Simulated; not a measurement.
# O2HgCs2, a composed functional: a self-consistent calculation at fixed positions

Program: an electronic-structure code (development build), plane waves with its own PAW datasets. The cell is strained, with displaced atoms. It was generated, and needn't be a real material.

## Input

Lengths are in Å, energies in eV and positions fractional. Keys for the starting density, mixing and convergence are left out.

```yaml
crystal:
  lattice:
    - [-0.037001, 4.292904, -0.08259]
    - [4.290193, -0.037001, 0.032227]
    - [2.072848, 2.265696, -7.120301]
  atoms:
    - { symbol: O, position: [0.138164, 0.13819, 0.732345] }
    - { symbol: O, position: [0.855313, 0.869891, 0.268932] }
    - { symbol: Hg, position: [0.004494, 0.004017, 0.996137] }
    - { symbol: Cs, position: [0.341378, 0.344978, 0.317067] }
    - { symbol: Cs, position: [0.653827, 0.667809, 0.68864] }
kpoints:
  mp_grid: { grid: [3, 3, 2], shift: [0, 0, 0] }
magnetization:
  spin_polarized: false
scf:
  occupations: { method: fermi_dirac }
hamiltonian:
  pseudopotentials: { kind: paw }
  xc:
    exchange: pbe
    correlation: pbe
    exx: [{ coeff: 0.199, omega: 1.179 }, { coeff: 0.139 }]
basis:
  ecutwfc: 420
```

## Result

The hybrid ran on the mesh above. Its free energy and density were then corrected to a 5×5×3 mesh, by adding the change that a PBE run showed between the two meshes.

- Free energy: -26296.2776 eV per cell, -5259.2555 eV per atom (its zero depends on the PAW datasets)
- Valence electrons: 50
- k-points at the start of the run: 10
- Spin: not polarised

Electrons near each atom are the smooth valence density's integral over a sphere (radii in Å: O 0.95, Hg 1.40, Cs 1.40). The spheres may overlap, only waves up to 11 Å⁻¹ are summed, and the values aren't ionic charges.

| Atom | Electrons |
|---|---|
| O 1 | 5.68 |
| O 2 | 5.63 |
| Hg 3 | 19.10 |
| Cs 4 | 6.72 |
| Cs 5 | 6.72 |

Long-wave Fourier components of the smooth valence density, as the integral over the cell of the density times exp(-iG·r), in electrons:

| h k l | d, Å | Re | Im |
|---|---|---|---|
| 0 0 1 | 7.091 | 11.1 | 0.52 |
| 1 0 1 | 4.151 | 17.5 | 0.07 |
| 0 1 0 | 4.122 | 17.3 | -0.36 |
| 0 1 1 | 4.089 | 16.8 | 0.10 |
| 1 0 0 | 4.063 | 16.6 | -0.37 |
| 0 0 2 | 3.545 | -1.59 | 0.96 |
| 1 0 2 | 3.239 | 12.4 | 0.02 |
| 0 1 -1 | 3.200 | 12.0 | -0.62 |
| 0 1 2 | 3.154 | 11.7 | 0.07 |
| 1 0 -1 | 3.118 | 11.3 | -0.65 |
| 1 -1 0 | 3.059 | 28.1 | 0.72 |
| 1 1 1 | 3.008 | 27.6 | -0.70 |
| 1 -1 1 | 2.848 | 9.00 | 0.15 |
| 1 1 2 | 2.786 | 9.14 | 0.07 |

This state isn't known to be the ground state.
